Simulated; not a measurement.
# C7H12, PBE: a self-consistent calculation at fixed positions

Program: an electronic-structure code (development build), plane waves with its own PAW datasets. The system is an isolated atom, molecule or cluster in a periodic box.

## Input

Lengths are in Å, energies in eV and positions fractional. Keys for the starting density, mixing and convergence are left out.

```yaml
crystal:
  lattice:
    - [14.102242, 0.0, 0.0]
    - [0.0, 13.506078, 0.0]
    - [0.0, 0.0, 13.172671]
  atoms:
    - { symbol: C, position: [0.626305755, 0.482122912, 0.469676724] }
    - { symbol: C, position: [0.567460907, 0.567857535, 0.499988866] }
    - { symbol: C, position: [0.467033124, 0.543636625, 0.469631406] }
    - { symbol: C, position: [0.389921965, 0.598253754, 0.485161513] }
    - { symbol: C, position: [0.460082959, 0.436487239, 0.423518543] }
    - { symbol: C, position: [0.567004806, 0.404153529, 0.41915018] }
    - { symbol: C, position: [0.572009292, 0.583762139, 0.615320861] }
    - { symbol: H, position: [0.662128774, 0.452689309, 0.532132172] }
    - { symbol: H, position: [0.678495532, 0.505988982, 0.416682129] }
    - { symbol: H, position: [0.587812017, 0.633324039, 0.458339108] }
    - { symbol: H, position: [0.397977179, 0.664304185, 0.520709719] }
    - { symbol: H, position: [0.321504468, 0.570831799, 0.466045981] }
    - { symbol: H, position: [0.421512787, 0.388297471, 0.469871611] }
    - { symbol: H, position: [0.43856652, 0.439985737, 0.347392017] }
    - { symbol: H, position: [0.586476403, 0.393110801, 0.344192439] }
    - { symbol: H, position: [0.572038583, 0.335695815, 0.466049086] }
    - { symbol: H, position: [0.521941978, 0.643636759, 0.634266625] }
    - { symbol: H, position: [0.641378033, 0.608342052, 0.638058709] }
    - { symbol: H, position: [0.554818551, 0.514941116, 0.655807561] }
kpoints:
  mp_grid: { grid: [1, 1, 1], shift: [0.0, 0.0, 0.0] }
magnetization:
  spin_polarized: false
scf:
  occupations: { method: cold, width: 0.03 }
  lower_state_search: "off"
hamiltonian:
  pseudopotentials: { kind: paw }
  xc: pbe
basis:
  ecutwfc: 420
```

## Result

- Free energy: -1948.1415 eV per cell, -102.5338 eV per atom (its zero depends on the PAW datasets)
- Energy extrapolated to zero smearing: -1948.1415 eV per cell
- Valence electrons: 40
- k-points at the start of the run: 1
- Spin: not polarised

Electrons near each atom are the smooth valence density's integral over a sphere (radii in Å: C 1.06, H 0.66). The spheres may overlap, only waves up to 11 Å⁻¹ are summed, and the values aren't ionic charges.

| Atom | Electrons |
|---|---|
| C 1 | 4.87 |
| C 2 | 4.79 |
| C 3 | 4.62 |
| C 4 | 4.72 |
| C 5 | 4.66 |
| C 6 | 4.70 |
| C 7 | 4.62 |
| H 8 | 0.95 |
| H 9 | 0.92 |
| H 10 | 0.90 |
| H 11 | 0.97 |
| H 12 | 0.90 |
| H 13 | 0.94 |
| H 14 | 0.93 |
| H 15 | 0.96 |
| H 16 | 0.86 |
| H 17 | 0.87 |
| H 18 | 0.90 |
| H 19 | 0.87 |

Long-wave Fourier components of the smooth valence density, as its integral over the cell times exp(-iG·r), in electrons:

| h k l | d, Å | Re | Im |
|---|---|---|---|
| 1 0 0 | 14.102 | -33.0 | 5.47 |
| 0 1 0 | 13.506 | -33.7 | 3.52 |
| 0 0 1 | 13.173 | -34.7 | -3.30 |
| 1 1 0 | 9.754 | 29.0 | -7.59 |
| 1 -1 0 | 9.754 | 26.4 | -2.41 |
| 1 0 1 | 9.626 | 27.3 | -1.43 |
| 1 0 -1 | 9.626 | 29.6 | -6.93 |
| 0 1 1 | 9.430 | 24.7 | -0.25 |
| 0 1 -1 | 9.430 | 33.9 | -6.24 |
| 1 1 1 | 7.839 | -20.4 | 2.35 |
| 1 1 -1 | 7.839 | -30.6 | 10.3 |
| 1 -1 1 | 7.839 | -25.5 | 0.58 |
| 1 -1 -1 | 7.839 | -19.3 | 2.51 |
| 2 0 0 | 7.051 | 16.9 | -7.69 |

This state isn't known to be the ground state.
